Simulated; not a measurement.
# Pb2Ag2Br2S2, PBE: a self-consistent calculation at fixed positions

Program: an electronic-structure code (development build), plane waves with its own PAW datasets. The cell is a known structure type with other elements put in, at an estimated volume. It was generated, and needn't be a real material.

## Input

Lengths are in Å, energies in eV and positions fractional. Keys for the starting density, mixing and convergence are left out.

```yaml
crystal:
  lattice:
    - [4.190461, 0.0, 0.0]
    - [0.0, 4.190461, 0.0]
    - [0.0, 0.0, 11.65245]
  atoms:
    - { symbol: Pb, position: [0.25, 0.25, 0.8912] }
    - { symbol: Pb, position: [0.75, 0.75, 0.1088] }
    - { symbol: Ag, position: [0.25, 0.25, 0.3447] }
    - { symbol: Ag, position: [0.75, 0.75, 0.6553] }
    - { symbol: Br, position: [0.25, 0.25, 0.596] }
    - { symbol: Br, position: [0.75, 0.75, 0.404] }
    - { symbol: S, position: [0.75, 0.25, 0.0] }
    - { symbol: S, position: [0.25, 0.75, 0.0] }
kpoints:
  mp_grid: { grid: [4, 4, 2], shift: [0.5, 0.5, 0.0] }
magnetization:
  spin_polarized: false
scf:
  occupations: { method: fermi_dirac, width: 0.0122 }
  lower_state_search: "off"
hamiltonian:
  pseudopotentials: { kind: paw }
  xc: pbe
basis:
  ecutwfc: 420
```

## Result

- Free energy: -46361.6321 eV per cell, -5795.2040 eV per atom (its zero depends on the PAW datasets)
- Energy extrapolated to zero smearing: -46361.6292 eV per cell
- Valence electrons: 92
- k-points at the start of the run: 6
- Spin: not polarised

Electrons near each atom are the smooth valence density's integral over a sphere (radii in Å: Pb 1.40, Ag 1.40, Br 1.40, S 1.32). The spheres may overlap, only waves up to 11 Å⁻¹ are summed, and the values aren't ionic charges.

| Atom | Electrons |
|---|---|
| Pb 1 | 12.34 |
| Pb 2 | 12.34 |
| Ag 3 | 17.76 |
| Ag 4 | 17.76 |
| Br 5 | 6.01 |
| Br 6 | 6.01 |
| S 7 | 5.78 |
| S 8 | 5.78 |

Long-wave Fourier components of the smooth valence density, as its integral over the cell times exp(-iG·r), in electrons:

| h k l | d, Å | Re | Im |
|---|---|---|---|
| 0 0 1 | 11.652 | 0.43 | 0.00 |
| 0 0 2 | 5.826 | 5.91 | 0.00 |
| 0 1 1 | 3.943 | -7.63 | 0.00 |
| 0 1 -1 | 3.943 | 7.63 | 0.00 |
| 1 0 1 | 3.943 | -7.63 | 0.00 |
| 1 0 -1 | 3.943 | 7.63 | 0.00 |
| 0 0 3 | 3.884 | 29.5 | 0.00 |
| 0 1 2 | 3.402 | 35.5 | 0.00 |
| 0 1 -2 | 3.402 | -35.5 | 0.00 |
| 1 0 2 | 3.402 | 35.5 | 0.00 |
| 1 0 -2 | 3.402 | -35.5 | 0.00 |
| 1 1 0 | 2.963 | -40.2 | 0.00 |
| 1 -1 0 | 2.963 | 40.2 | 0.00 |
| 0 0 4 | 2.913 | -30.2 | 0.00 |

This state isn't known to be the ground state.
